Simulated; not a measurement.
# SeO2Yb2, PBE: a self-consistent calculation at fixed positions

Program: an electronic-structure code (development build), plane waves with its own PAW datasets. The cell matches entry 2310838 of the Crystallography Open Database, at 1.036 times its volume per atom.

## Input

Lengths are in Å, energies in eV and positions fractional. Keys for the starting density, mixing and convergence are left out.

```yaml
crystal:
  lattice:
    - [1.902552, 3.295315, 0.0]
    - [-1.902552, 3.295315, 0.0]
    - [0.0, 0.0, 6.775532]
  atoms:
    - { symbol: Se, position: [0.0, 0.0, 0.0] }
    - { symbol: O, position: [0.3333, 0.3334, 0.62] }
    - { symbol: O, position: [0.6667, 0.6666, 0.38] }
    - { symbol: Yb, position: [0.3333, 0.3334, 0.29] }
    - { symbol: Yb, position: [0.6667, 0.6666, 0.71] }
kpoints:
  mp_grid: { grid: [6, 6, 3], shift: [0.0, 0.0, 0.0] }
magnetization:
  spin_polarized: false
scf:
  occupations: { method: fermi_dirac }
  lower_state_search: "off"
hamiltonian:
  pseudopotentials: { kind: paw }
  xc: pbe
basis:
  ecutwfc: 420
```

## Result

- Free energy: -34201.7653 eV per cell, -6840.3531 eV per atom (its zero depends on the PAW datasets)
- Energy extrapolated to zero smearing: -34201.5528 eV per cell
- Valence electrons: 76
- k-points at the start of the run: 34
- Spin: not polarised

Electrons near each atom are the smooth valence density's integral over a sphere (radii in Å: Se 1.40, O 0.95, Yb 1.40). The spheres may overlap, only waves up to 11 Å⁻¹ are summed, and the values aren't ionic charges.

| Atom | Electrons |
|---|---|
| Se 1 | 15.13 |
| O 2 | 5.69 |
| O 3 | 5.69 |
| Yb 4 | 22.11 |
| Yb 5 | 22.11 |

Long-wave Fourier components of the smooth valence density, as the integral over the cell of the density times exp(-iG·r), in electrons:

| h k l | d, Å | Re | Im |
|---|---|---|---|
| 0 0 1 | 6.776 | -4.48 | 0.00 |
| 0 0 2 | 3.388 | -18.3 | 0.00 |
| 0 1 0 | 3.295 | -10.6 | 0.00 |
| 1 0 0 | 3.295 | -10.5 | 0.00 |
| 1 1 0 | 3.295 | -10.5 | 0.00 |
| 0 1 1 | 2.963 | -3.69 | 0.00 |
| 0 1 -1 | 2.963 | 40.1 | 0.00 |
| 1 0 1 | 2.963 | -3.70 | 0.00 |
| 1 0 -1 | 2.963 | 40.1 | 0.00 |
| 1 1 1 | 2.963 | 40.1 | 0.00 |
| 1 1 -1 | 2.963 | -3.70 | 0.00 |
| 0 1 2 | 2.362 | 26.1 | 0.00 |
| 0 1 -2 | 2.362 | 15.9 | 0.00 |
| 1 0 2 | 2.362 | 26.1 | 0.00 |

This state isn't known to be the ground state.
